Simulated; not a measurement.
# ZrO2, r2SCAN: a self-consistent calculation at fixed positions

Program: an electronic-structure code (development build), plane waves with its own PAW datasets. The cell matches entry 1521753 of the Crystallography Open Database, at 1.035 times its volume per atom.

## Input

Lengths are in Å, energies in eV and positions fractional. Keys for the starting density, mixing and convergence are left out.

```yaml
crystal:
  lattice:
    - [0.0, 2.57429617, 2.57429617]
    - [2.57429617, 0.0, 2.57429617]
    - [2.57429617, 2.57429617, 0.0]
  atoms:
    - { symbol: Zr, position: [0.0, 0.0, 0.0] }
    - { symbol: O, position: [0.25, 0.25, 0.25] }
    - { symbol: O, position: [0.75, 0.75, 0.75] }
kpoints:
  mp_grid: { grid: [6, 6, 6], shift: [0.0, 0.0, 0.0] }
magnetization:
  spin_polarized: false
scf:
  occupations: { method: fermi_dirac }
  lower_state_search: "off"
hamiltonian:
  pseudopotentials: { kind: paw }
  xc: r2scan
basis:
  ecutwfc: 500
```

## Result

- Free energy: -5338.0282 eV per cell, -1779.3427 eV per atom (its zero depends on the PAW datasets)
- Energy extrapolated to zero smearing: -5338.0282 eV per cell
- Valence electrons: 24
- k-points at the start of the run: 16
- Spin: not polarised

Electrons near each atom are the smooth valence density's integral over a sphere (radii in Å: Zr 1.40, O 0.95). The spheres may overlap, only waves up to 11 Å⁻¹ are summed, and the values aren't ionic charges.

| Atom | Electrons |
|---|---|
| Zr 1 | 10.00 |
| O 2 | 5.81 |
| O 3 | 5.81 |

Long-wave Fourier components of the smooth valence density, as its integral over the cell times exp(-iG·r), in electrons:

| h k l | d, Å | Re | Im |
|---|---|---|---|
| 0 0 1 | 2.973 | 5.76 | 0.00 |
| 0 1 0 | 2.973 | 5.76 | 0.00 |
| 1 0 0 | 2.973 | 5.76 | 0.00 |
| 1 1 1 | 2.973 | 5.76 | 0.00 |
| 0 1 1 | 2.574 | -3.39 | 0.00 |
| 1 0 1 | 2.574 | -3.39 | 0.00 |
| 1 1 0 | 2.574 | -3.39 | 0.00 |
| 0 1 -1 | 1.820 | 7.90 | 0.00 |
| 1 0 -1 | 1.820 | 7.90 | 0.00 |
| 1 1 2 | 1.820 | 7.90 | 0.00 |
| 1 2 1 | 1.820 | 7.90 | 0.00 |
| 1 -1 0 | 1.820 | 7.90 | 0.00 |
| 2 1 1 | 1.820 | 7.90 | 0.00 |
| 0 1 2 | 1.552 | 1.60 | 0.00 |

This state isn't known to be the ground state.
